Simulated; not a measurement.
# Nb2Sb2, LDA: a self-consistent calculation at fixed positions

Program: an electronic-structure code (development build), plane waves with its own PAW datasets. The cell is a known structure type with other elements put in, at an estimated volume. It was generated, and needn't be a real material.

## Input

Lengths are in Å, energies in eV and positions fractional. Keys for the starting density, mixing and convergence are left out.

```yaml
crystal:
  lattice:
    - [0.0, 3.6917048, 0.0]
    - [3.6917048, 0.0, 0.0]
    - [1.8458524, 1.8458524, -6.31753422]
  atoms:
    - { symbol: Nb, position: [0.0, 0.0, 0.0] }
    - { symbol: Nb, position: [0.75, 0.25, 0.5] }
    - { symbol: Sb, position: [0.5, 0.5, 0.0] }
    - { symbol: Sb, position: [0.25, 0.75, 0.5] }
kpoints:
  mp_grid: { grid: [5, 5, 3], shift: [0.0, 0.0, 0.0] }
magnetization:
  spin_polarized: false
scf:
  occupations: { method: fermi_dirac, width: 0.021 }
  lower_state_search: "off"
hamiltonian:
  pseudopotentials: { kind: paw }
  xc: lda
basis:
  ecutwfc: 420
```

## Result

- Free energy: -21554.8474 eV per cell, -5388.7118 eV per atom (its zero depends on the PAW datasets)
- Energy extrapolated to zero smearing: -21554.8459 eV per cell
- Valence electrons: 56
- k-points at the start of the run: 24
- Spin: not polarised

Electrons near each atom are the smooth valence density's integral over a sphere (radii in Å: Nb 1.40, Sb 1.40). The spheres may overlap, only waves up to 11 Å⁻¹ are summed, and the values aren't ionic charges.

| Atom | Electrons |
|---|---|
| Nb 1 | 11.49 |
| Nb 2 | 11.49 |
| Sb 3 | 13.49 |
| Sb 4 | 13.49 |

Long-wave Fourier components of the smooth valence density, as its integral over the cell times exp(-iG·r), in electrons:

| h k l | d, Å | Re | Im |
|---|---|---|---|
| 0 1 0 | 3.543 | -2.04 | 2.04 |
| 0 1 1 | 3.543 | -2.03 | -2.03 |
| 1 0 0 | 3.543 | -2.04 | -2.04 |
| 1 0 1 | 3.543 | -2.03 | 2.03 |
| 0 0 2 | 3.159 | 32.9 | 0.00 |
| 0 1 -1 | 2.776 | -2.15 | -2.15 |
| 1 0 -1 | 2.776 | -2.15 | 2.15 |
| 0 1 2 | 2.776 | -2.14 | 2.14 |
| 1 0 2 | 2.776 | -2.14 | -2.14 |
| 1 1 0 | 2.413 | 24.6 | 0.00 |
| 1 1 2 | 2.413 | 24.6 | 0.00 |
| 1 -1 1 | 2.413 | 24.6 | 0.00 |
| 1 -1 -1 | 2.413 | 24.6 | 0.00 |
| 0 1 -2 | 2.085 | -2.17 | 2.17 |

This state isn't known to be the ground state.
